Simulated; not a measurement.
# Cs2F12Bi2, PBE: a self-consistent calculation at fixed positions

Program: an electronic-structure code (development build), plane waves with its own PAW datasets. The cell is a slab in vacuum. It was generated, and needn't be a real material.

## Input

Lengths are in Å, energies in eV and positions fractional. Keys for the starting density, mixing and convergence are left out.

```yaml
crystal:
  lattice:
    - [5.280246, 0.0, 0.0]
    - [-0.515917, -5.24969, 0.0]
    - [0.0, 0.0, 26.98115958]
  atoms:
    - { symbol: Cs, position: [0.440705, 0.43875, 0.38677398] }
    - { symbol: Cs, position: [0.316593, 0.338894, 0.58619905] }
    - { symbol: F, position: [0.627239, 0.046203, 0.44410027] }
    - { symbol: F, position: [0.528693, 0.918977, 0.6364177] }
    - { symbol: F, position: [0.049984, 0.710514, 0.43229074] }
    - { symbol: F, position: [0.907392, 0.614766, 0.62829902] }
    - { symbol: F, position: [0.772871, 0.6904, 0.31503464] }
    - { symbol: F, position: [0.659152, 0.623358, 0.50389083] }
    - { symbol: F, position: [0.268852, 0.86216, 0.33409477] }
    - { symbol: F, position: [0.151634, 0.779512, 0.52728917] }
    - { symbol: F, position: [0.872003, 0.198203, 0.35347265] }
    - { symbol: F, position: [0.781842, 0.090254, 0.54280436] }
    - { symbol: F, position: [0.127669, 0.193651, 0.46104648] }
    - { symbol: F, position: [0.996101, 0.051388, 0.66585042] }
    - { symbol: Bi, position: [0.888316, 0.905018, 0.48478257] }
    - { symbol: Bi, position: [0.782616, 0.757437, 0.68496536] }
kpoints:
  mp_grid: { grid: [4, 4, 1], shift: [0.5, 0.5, 0.0] }
magnetization:
  spin_polarized: false
scf:
  occupations: { method: cold, width: 0.0104 }
  lower_state_search: "off"
hamiltonian:
  pseudopotentials: { kind: paw }
  xc: pbe
efield:
  axis: 3
  dipole_correction: true
basis:
  ecutwfc: 420
```

## Result

- Free energy: -45827.2834 eV per cell, -2864.2052 eV per atom (its zero depends on the PAW datasets)
- Energy extrapolated to zero smearing: -45827.2834 eV per cell
- Valence electrons: 132
- k-points at the start of the run: 8
- Spin: not polarised

Electrons near each atom are the smooth valence density's integral over a sphere (radii in Å: Cs 1.40, F 0.96, Bi 1.40). The spheres may overlap, only waves up to 11 Å⁻¹ are summed, and the values aren't ionic charges.

| Atom | Electrons |
|---|---|
| Cs 1 | 6.68 |
| Cs 2 | 6.69 |
| F 3 | 6.70 |
| F 4 | 6.66 |
| F 5 | 6.69 |
| F 6 | 6.78 |
| F 7 | 6.32 |
| F 8 | 6.75 |
| F 9 | 6.36 |
| F 10 | 6.73 |
| F 11 | 6.38 |
| F 12 | 6.73 |
| F 13 | 6.70 |
| F 14 | 6.76 |
| Bi 15 | 13.65 |
| Bi 16 | 13.31 |

Long-wave Fourier components of the smooth valence density, as its integral over the cell times exp(-iG·r), in electrons:

| h k l | d, Å | Re | Im |
|---|---|---|---|
| 0 0 1 | 26.981 | -98.7 | 5.38 |
| 0 0 2 | 13.491 | 30.2 | -2.21 |
| 0 0 3 | 8.994 | 13.7 | -7.31 |
| 0 0 4 | 6.745 | -6.90 | 14.0 |
| 0 0 5 | 5.396 | -23.7 | -13.3 |
| 1 0 0 | 5.255 | 21.0 | 24.9 |
| 0 1 0 | 5.250 | 21.2 | 26.6 |
| 1 0 1 | 5.158 | -25.0 | -11.8 |
| 1 0 -1 | 5.158 | -7.02 | -18.6 |
| 0 1 1 | 5.153 | -24.4 | -11.5 |
| 0 1 -1 | 5.153 | -9.60 | -19.7 |
| 1 0 2 | 4.897 | 14.4 | -3.59 |
| 1 0 -2 | 4.897 | -1.18 | -0.46 |
| 0 1 2 | 4.892 | 16.2 | -6.33 |

This state isn't known to be the ground state.
